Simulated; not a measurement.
# La2Fe2O6, PBE +U: a self-consistent calculation at fixed positions

Program: an electronic-structure code (development build), plane waves with its own PAW datasets. The cell is a known structure type with other elements put in, at an estimated volume. It was generated, and needn't be a real material.

## Input

Lengths are in Å, energies in eV and positions fractional. Keys for the starting density, mixing and convergence are left out.

```yaml
crystal:
  lattice:
    - [2.74139959, 1.58274734, 4.4025084]
    - [-2.74139959, 1.58274734, 4.4025084]
    - [0.0, -3.16549467, 4.4025084]
  atoms:
    - { symbol: La, position: [0.25, 0.25, 0.25] }
    - { symbol: La, position: [0.75, 0.75, 0.75] }
    - { symbol: Fe, position: [0.0, 0.0, 0.0] }
    - { symbol: Fe, position: [0.5, 0.5, 0.5] }
    - { symbol: O, position: [0.8001, 0.6999, 0.25] }
    - { symbol: O, position: [0.25, 0.8001, 0.6999] }
    - { symbol: O, position: [0.6999, 0.25, 0.8001] }
    - { symbol: O, position: [0.1999, 0.3001, 0.75] }
    - { symbol: O, position: [0.75, 0.1999, 0.3001] }
    - { symbol: O, position: [0.3001, 0.75, 0.1999] }
kpoints:
  mp_grid: { grid: [4, 4, 4], shift: [0.5, 0.5, 0.5] }
magnetization:
  spin_polarized: false
scf:
  occupations: { method: fermi_dirac, width: 0.137 }
hamiltonian:
  pseudopotentials: { kind: paw }
  xc: pbe
  hubbard:
    projectors: all-electron-ortho-atomic
    sites: [{ species: Fe, l: d, u_eff: 5.96 }]
basis:
  ecutwfc: 420
```

## Result

- Free energy: -24865.2904 eV per cell, -2486.5290 eV per atom (its zero depends on the PAW datasets)
- Energy extrapolated to zero smearing: -24865.0809 eV per cell
- Valence electrons: 90
- k-points at the start of the run: 10
- Spin: not polarised

Electrons near each atom are the smooth valence density's integral over a sphere (radii in Å: La 1.40, Fe 1.40, O 0.95). The spheres may overlap, only waves up to 11 Å⁻¹ are summed, and the values aren't ionic charges.

| Atom | Electrons |
|---|---|
| La 1 | 8.16 |
| La 2 | 8.16 |
| Fe 3 | 16.69 |
| Fe 4 | 16.69 |
| O 5 | 5.70 |
| O 6 | 5.70 |
| O 7 | 5.70 |
| O 8 | 5.70 |
| O 9 | 5.70 |
| O 10 | 5.70 |

Eigenvalues of the Hubbard occupation matrices (for one spin):

- Fe 3 3d: 0.24 0.24 0.76 0.97 0.97
- Fe 4 3d: 0.24 0.24 0.76 0.97 0.97

Long-wave Fourier components of the smooth valence density, as its integral over the cell times exp(-iG·r), in electrons:

| h k l | d, Å | Re | Im |
|---|---|---|---|
| 0 1 1 | 3.855 | 23.2 | 0.00 |
| 1 0 1 | 3.855 | 23.2 | 0.00 |
| 1 1 0 | 3.855 | 23.2 | 0.00 |
| 1 -1 0 | 2.741 | 19.0 | 0.00 |
| 0 1 -1 | 2.741 | 19.0 | 0.00 |
| 1 0 -1 | 2.741 | 19.0 | 0.00 |
| 1 1 2 | 2.711 | 20.5 | 0.00 |
| 1 2 1 | 2.711 | 20.5 | 0.00 |
| 2 1 1 | 2.711 | 20.5 | 0.00 |
| 0 1 2 | 2.327 | 8.86 | 0.00 |
| 0 2 1 | 2.327 | -8.86 | 0.00 |
| 1 0 2 | 2.327 | -8.86 | 0.00 |
| 1 2 0 | 2.327 | 8.86 | 0.00 |
| 2 0 1 | 2.327 | 8.86 | 0.00 |

This state isn't known to be the ground state.
